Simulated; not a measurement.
# GaO, r2SCAN: a self-consistent calculation at fixed positions

Program: an electronic-structure code (development build), plane waves with its own PAW datasets. The system is an isolated atom, molecule or cluster in a periodic box.

## Input

Lengths are in Å, energies in eV and positions fractional. Keys for the starting density, mixing and convergence are left out.

```yaml
crystal:
  lattice:
    - [12.401, 0.0, 0.0]
    - [0.0, 12.401, 0.0]
    - [0.0, 0.0, 12.401]
  atoms:
    - { symbol: Ga, position: [0.5, 0.5, 0.428451846], spin: 0.5 }
    - { symbol: O, position: [0.5, 0.5, 0.571548154], spin: 0.5 }
kpoints:
  mp_grid: { grid: [1, 1, 1], shift: [0.0, 0.0, 0.0] }
magnetization:
  spin_polarized: true
scf:
  occupations: { method: fermi_dirac, width: 0.0439 }
hamiltonian:
  pseudopotentials: { kind: paw }
  xc: r2scan
basis:
  ecutwfc: 500
```

## Result

- Free energy: -4354.9890 eV per cell, -2177.4945 eV per atom (its zero depends on the PAW datasets)
- Energy extrapolated to zero smearing: -4354.9890 eV per cell
- Valence electrons: 19
- k-points at the start of the run: 1
- Spin: collinear
- Total spin moment of the cell: about 1.0 μB

Electrons near each atom are the smooth valence density's integral over a sphere (radii in Å: Ga 1.40, O 0.95). The spheres may overlap, only waves up to 11 Å⁻¹ are summed, and the values aren't ionic charges. The spin moments are the program's own, from other spheres that don't overlap.

| Atom | Electrons | Spin moment, μB |
|---|---|---|
| Ga 1 | 12.02 | 0.04 |
| O 2 | 5.45 | 0.52 |

Long-wave Fourier components of the smooth valence density, as its integral over the cell times exp(-iG·r), in electrons:

| h k l | d, Å | Re | Im |
|---|---|---|---|
| 0 0 1 | 12.401 | -16.7 | -2.57 |
| 0 1 0 | 12.401 | -18.5 | 0.00 |
| 1 0 0 | 12.401 | -18.5 | 0.00 |
| 0 1 1 | 8.769 | 16.3 | 2.52 |
| 0 1 -1 | 8.769 | 16.3 | -2.52 |
| 1 0 1 | 8.769 | 16.3 | 2.52 |
| 1 0 -1 | 8.769 | 16.3 | -2.52 |
| 1 1 0 | 8.769 | 18.1 | 0.00 |
| 1 -1 0 | 8.769 | 18.1 | 0.00 |
| 1 1 1 | 7.160 | -15.9 | -2.48 |
| 1 1 -1 | 7.160 | -15.9 | 2.48 |
| 1 -1 1 | 7.160 | -15.9 | -2.48 |
| 1 -1 -1 | 7.160 | -15.9 | 2.48 |
| 0 0 2 | 6.200 | 10.8 | 4.25 |

This state isn't known to be the ground state.
